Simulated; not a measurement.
# Li2Ta2Ge2O10, RPBE: a self-consistent calculation at fixed positions

Program: an electronic-structure code (development build), plane waves with its own PAW datasets. The cell is strained, with displaced atoms. It was generated, and needn't be a real material.

## Input

Lengths are in Å, energies in eV and positions fractional. Keys for the starting density, mixing and convergence are left out.

```yaml
crystal:
  lattice:
    - [3.926555, 4.125312, 0.061824]
    - [3.946883, -4.144284, 0.048405]
    - [3.74342, -0.02002, -6.732098]
  atoms:
    - { symbol: Li, position: [0.326847, 0.708986, 0.246541] }
    - { symbol: Li, position: [0.694356, 0.31746, 0.748405] }
    - { symbol: Ta, position: [0.982455, 0.00459, 0.009064] }
    - { symbol: Ta, position: [0.968484, 0.986707, 0.523073] }
    - { symbol: Ge, position: [0.379864, 0.645647, 0.7352] }
    - { symbol: Ge, position: [0.647961, 0.363682, 0.242217] }
    - { symbol: O, position: [0.063399, 0.934484, 0.249114] }
    - { symbol: O, position: [0.931073, 0.082499, 0.751951] }
    - { symbol: O, position: [0.695167, 0.676055, 0.160101] }
    - { symbol: O, position: [0.285739, 0.276923, 0.372234] }
    - { symbol: O, position: [0.302607, 0.304693, 0.837558] }
    - { symbol: O, position: [0.701667, 0.67933, 0.659317] }
    - { symbol: O, position: [0.252005, 0.781454, 0.926245] }
    - { symbol: O, position: [0.231376, 0.771931, 0.567271] }
    - { symbol: O, position: [0.767773, 0.236425, 0.056335] }
    - { symbol: O, position: [0.752713, 0.239216, 0.454942] }
kpoints:
  mp_grid: { grid: [4, 4, 3], shift: [0.5, 0.5, 0.0] }
magnetization:
  spin_polarized: false
scf:
  occupations: { method: gaussian, width: 0.0113 }
  lower_state_search: "off"
hamiltonian:
  pseudopotentials: { kind: paw }
  xc: rpbe
total_charge: 1
basis:
  ecutwfc: 420
```

## Result

- Free energy: -34609.1934 eV per cell, -2163.0746 eV per atom (its zero depends on the PAW datasets)
- Energy extrapolated to zero smearing: -34609.1929 eV per cell
- Valence electrons: 119
- k-points at the start of the run: 24
- Spin: not polarised

Electrons near each atom are the smooth valence density's integral over a sphere (radii in Å: Li 1.40, Ta 1.40, Ge 1.40, O 0.95). The spheres may overlap, only waves up to 11 Å⁻¹ are summed, and the values aren't ionic charges.

| Atom | Electrons |
|---|---|
| Li 1 | 2.82 |
| Li 2 | 3.20 |
| Ta 3 | 11.45 |
| Ta 4 | 11.42 |
| Ge 5 | 14.62 |
| Ge 6 | 14.45 |
| O 7 | 5.70 |
| O 8 | 5.77 |
| O 9 | 5.82 |
| O 10 | 5.59 |
| O 11 | 5.66 |
| O 12 | 5.83 |
| O 13 | 5.64 |
| O 14 | 5.75 |
| O 15 | 5.81 |
| O 16 | 5.70 |

Long-wave Fourier components of the smooth valence density, as its integral over the cell times exp(-iG·r), in electrons:

| h k l | d, Å | Re | Im |
|---|---|---|---|
| 0 0 1 | 6.784 | -1.58 | 3.04 |
| 0 1 0 | 5.321 | 7.94 | -0.26 |
| 1 0 0 | 5.307 | 6.62 | 4.45 |
| 0 1 1 | 5.213 | -16.0 | -0.80 |
| 1 0 1 | 5.183 | 17.5 | 0.22 |
| 1 -1 0 | 4.135 | 17.2 | 0.33 |
| 1 1 1 | 3.933 | 0.86 | -0.98 |
| 1 0 -1 | 3.598 | -15.0 | 2.06 |
| 0 1 -1 | 3.596 | 15.0 | -1.34 |
| 1 -1 -1 | 3.536 | 23.2 | -0.89 |
| 1 -1 1 | 3.525 | -24.3 | 0.82 |
| 0 1 2 | 3.498 | 41.0 | -2.03 |
| 1 0 2 | 3.484 | 40.9 | -0.65 |
| 1 1 0 | 3.467 | 52.1 | -3.66 |

This state isn't known to be the ground state.
